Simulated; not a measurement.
# TlCl, PBE: a self-consistent calculation at fixed positions

Program: an electronic-structure code (development build), plane waves with its own PAW datasets. The cell matches entry 1011364 of the Crystallography Open Database, at 1.052 times its volume per atom.

## Input

Lengths are in Å, energies in eV and positions fractional. Keys for the starting density, mixing and convergence are left out.

```yaml
crystal:
  lattice:
    - [3.894742, 0.0, 0.0]
    - [0.0, 3.894742, 0.0]
    - [0.0, 0.0, 3.894742]
  atoms:
    - { symbol: Tl, position: [0.0, 0.0, 0.0] }
    - { symbol: Cl, position: [0.5, 0.5, 0.5] }
kpoints:
  mp_grid: { grid: [5, 5, 5], shift: [0.5, 0.5, 0.5] }
magnetization:
  spin_polarized: false
scf:
  occupations: { method: cold, width: 0.0164 }
  lower_state_search: "off"
hamiltonian:
  pseudopotentials: { kind: paw }
  xc: pbe
basis:
  ecutwfc: 420
```

## Result

- Free energy: -12525.6100 eV per cell, -6262.8050 eV per atom (its zero depends on the PAW datasets)
- Energy extrapolated to zero smearing: -12525.6100 eV per cell
- Valence electrons: 20
- k-points at the start of the run: 10
- Spin: not polarised

Electrons near each atom are the smooth valence density's integral over a sphere (radii in Å: Tl 1.40, Cl 1.28). The spheres may overlap, only waves up to 11 Å⁻¹ are summed, and the values aren't ionic charges.

| Atom | Electrons |
|---|---|
| Tl 1 | 11.10 |
| Cl 2 | 6.15 |

Long-wave Fourier components of the smooth valence density, as its integral over the cell times exp(-iG·r), in electrons:

| h k l | d, Å | Re | Im |
|---|---|---|---|
| 0 0 1 | 3.895 | 3.89 | 0.00 |
| 0 1 0 | 3.895 | 3.89 | 0.00 |
| 1 0 0 | 3.895 | 3.89 | 0.00 |
| 0 1 1 | 2.754 | 9.37 | 0.00 |
| 0 1 -1 | 2.754 | 9.37 | 0.00 |
| 1 0 1 | 2.754 | 9.37 | 0.00 |
| 1 0 -1 | 2.754 | 9.37 | 0.00 |
| 1 1 0 | 2.754 | 9.37 | 0.00 |
| 1 -1 0 | 2.754 | 9.37 | 0.00 |
| 1 1 1 | 2.249 | 2.83 | 0.00 |
| 1 1 -1 | 2.249 | 2.83 | 0.00 |
| 1 -1 1 | 2.249 | 2.83 | 0.00 |
| 1 -1 -1 | 2.249 | 2.83 | 0.00 |
| 0 0 2 | 1.947 | 4.87 | 0.00 |

This state isn't known to be the ground state.
